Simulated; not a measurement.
# CH4, r2SCAN: a self-consistent calculation at fixed positions

Program: an electronic-structure code (development build), plane waves with its own PAW datasets. The system is an isolated atom, molecule or cluster in a periodic box.

## Input

Lengths are in Å, energies in eV and positions fractional. Keys for the starting density, mixing and convergence are left out.

```yaml
crystal:
  lattice:
    - [10.756368, 0.0, 0.0]
    - [0.0, 10.604748, 0.0]
    - [0.0, 0.0, 10.739158]
  atoms:
    - { symbol: C, position: [0.514789176, 0.499244666, 0.490316243] }
    - { symbol: H, position: [0.522811225, 0.42664949, 0.421309611] }
    - { symbol: H, position: [0.579364497, 0.57335051, 0.472042758] }
    - { symbol: H, position: [0.420635503, 0.534039823, 0.492742694] }
    - { symbol: H, position: [0.53723247, 0.458329656, 0.578690389] }
kpoints:
  mp_grid: { grid: [1, 1, 1], shift: [0.0, 0.0, 0.0] }
magnetization:
  spin_polarized: false
scf:
  occupations: { method: fermi_dirac, width: 0.0117 }
  lower_state_search: "off"
hamiltonian:
  pseudopotentials: { kind: paw }
  xc: r2scan
basis:
  ecutwfc: 500
```

## Result

- Free energy: -316.6741 eV per cell, -63.3348 eV per atom (its zero depends on the PAW datasets)
- Energy extrapolated to zero smearing: -316.6741 eV per cell
- Valence electrons: 8
- k-points at the start of the run: 1
- Spin: not polarised

Electrons near each atom are the smooth valence density's integral over a sphere (radii in Å: C 1.06, H 0.66). The spheres may overlap, only waves up to 11 Å⁻¹ are summed, and the values aren't ionic charges.

| Atom | Electrons |
|---|---|
| C 1 | 4.69 |
| H 2 | 0.90 |
| H 3 | 0.90 |
| H 4 | 0.89 |
| H 5 | 0.90 |

Long-wave Fourier components of the smooth valence density, as its integral over the cell times exp(-iG·r), in electrons:

| h k l | d, Å | Re | Im |
|---|---|---|---|
| 1 0 0 | 10.756 | -7.43 | 0.71 |
| 0 0 1 | 10.739 | -7.46 | -0.45 |
| 0 1 0 | 10.605 | -7.45 | -0.06 |
| 1 0 1 | 7.600 | 6.96 | -0.23 |
| 1 0 -1 | 7.600 | 6.88 | -1.06 |
| 1 1 0 | 7.552 | 6.94 | -0.52 |
| 1 -1 0 | 7.552 | 6.91 | -0.75 |
| 0 1 1 | 7.546 | 6.95 | 0.38 |
| 0 1 -1 | 7.546 | 6.96 | -0.39 |
| 1 1 1 | 6.177 | -6.48 | 0.19 |
| 1 1 -1 | 6.177 | -6.45 | 0.86 |
| 1 -1 1 | 6.177 | -6.50 | 0.24 |
| 1 -1 -1 | 6.177 | -6.42 | 1.00 |
| 2 0 0 | 5.378 | 5.95 | -1.25 |

This state isn't known to be the ground state.
